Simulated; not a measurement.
# Br8Be4, PBE: a self-consistent calculation at fixed positions

Program: an electronic-structure code (development build), plane waves with its own PAW datasets. The cell is disordered. It was generated, and needn't be a real material.

## Input

Lengths are in Å, energies in eV and positions fractional. Keys for the starting density, mixing and convergence are left out.

```yaml
crystal:
  lattice:
    - [6.993772, -1.078315, 0.015511]
    - [-1.548375, 7.898455, -0.117208]
    - [-0.036617, 0.366764, 6.696962]
  atoms:
    - { symbol: Br, position: [0.747258, 0.625614, 0.882912] }
    - { symbol: Br, position: [0.799722, 0.361472, 0.551653] }
    - { symbol: Br, position: [0.101557, 0.003494, 0.947284] }
    - { symbol: Br, position: [0.619819, 0.938074, 0.657787] }
    - { symbol: Br, position: [0.268947, 0.494759, 0.689539] }
    - { symbol: Br, position: [0.607659, 0.638434, 0.340079] }
    - { symbol: Br, position: [0.15298, 0.511827, 0.155949] }
    - { symbol: Br, position: [0.073714, 0.777822, 0.491824] }
    - { symbol: Be, position: [0.346675, 0.158612, 0.568068] }
    - { symbol: Be, position: [0.427929, 0.919617, 0.196781] }
    - { symbol: Be, position: [0.473264, 0.287251, 0.12334] }
    - { symbol: Be, position: [0.988824, 0.126931, 0.340566] }
kpoints:
  mp_grid: { grid: [3, 3, 3], shift: [0.5, 0.0, 0.5] }
magnetization:
  spin_polarized: false
scf:
  occupations: { method: fermi_dirac }
  lower_state_search: "off"
hamiltonian:
  pseudopotentials: { kind: paw }
  xc: pbe
basis:
  ecutwfc: 420
```

## Result

- Free energy: -22627.4263 eV per cell, -1885.6189 eV per atom (its zero depends on the PAW datasets)
- Energy extrapolated to zero smearing: -22627.2282 eV per cell
- Valence electrons: 64
- k-points at the start of the run: 14
- Spin: not polarised

Electrons near each atom are the smooth valence density's integral over a sphere (radii in Å: Br 1.40, Be 1.31). The spheres may overlap, only waves up to 11 Å⁻¹ are summed, and the values aren't ionic charges.

| Atom | Electrons |
|---|---|
| Br 1 | 5.83 |
| Br 2 | 5.85 |
| Br 3 | 5.89 |
| Br 4 | 5.88 |
| Br 5 | 5.82 |
| Br 6 | 5.84 |
| Br 7 | 5.87 |
| Br 8 | 5.85 |
| Be 9 | 0.89 |
| Be 10 | 0.86 |
| Be 11 | 0.88 |
| Be 12 | 0.83 |

Long-wave Fourier components of the smooth valence density, as its integral over the cell times exp(-iG·r), in electrons:

| h k l | d, Å | Re | Im |
|---|---|---|---|
| 0 1 0 | 7.566 | -8.82 | 9.78 |
| 0 0 1 | 6.702 | -7.34 | 5.20 |
| 1 0 0 | 6.656 | 3.52 | 0.50 |
| 1 -1 0 | 6.136 | 2.83 | 0.13 |
| 0 1 1 | 5.115 | 2.50 | 2.44 |
| 0 1 -1 | 4.923 | 1.02 | -4.31 |
| 1 0 1 | 4.728 | -0.41 | -5.46 |
| 1 0 -1 | 4.717 | 6.03 | -4.12 |
| 1 -1 -1 | 4.593 | 8.37 | -1.61 |
| 1 -1 1 | 4.461 | 6.99 | -1.47 |
| 1 1 0 | 4.322 | -1.28 | -1.16 |
| 1 -2 0 | 3.908 | -0.73 | -9.40 |
| 0 2 0 | 3.783 | 9.18 | -0.77 |
| 1 1 1 | 3.672 | -4.14 | -3.63 |

This state isn't known to be the ground state.
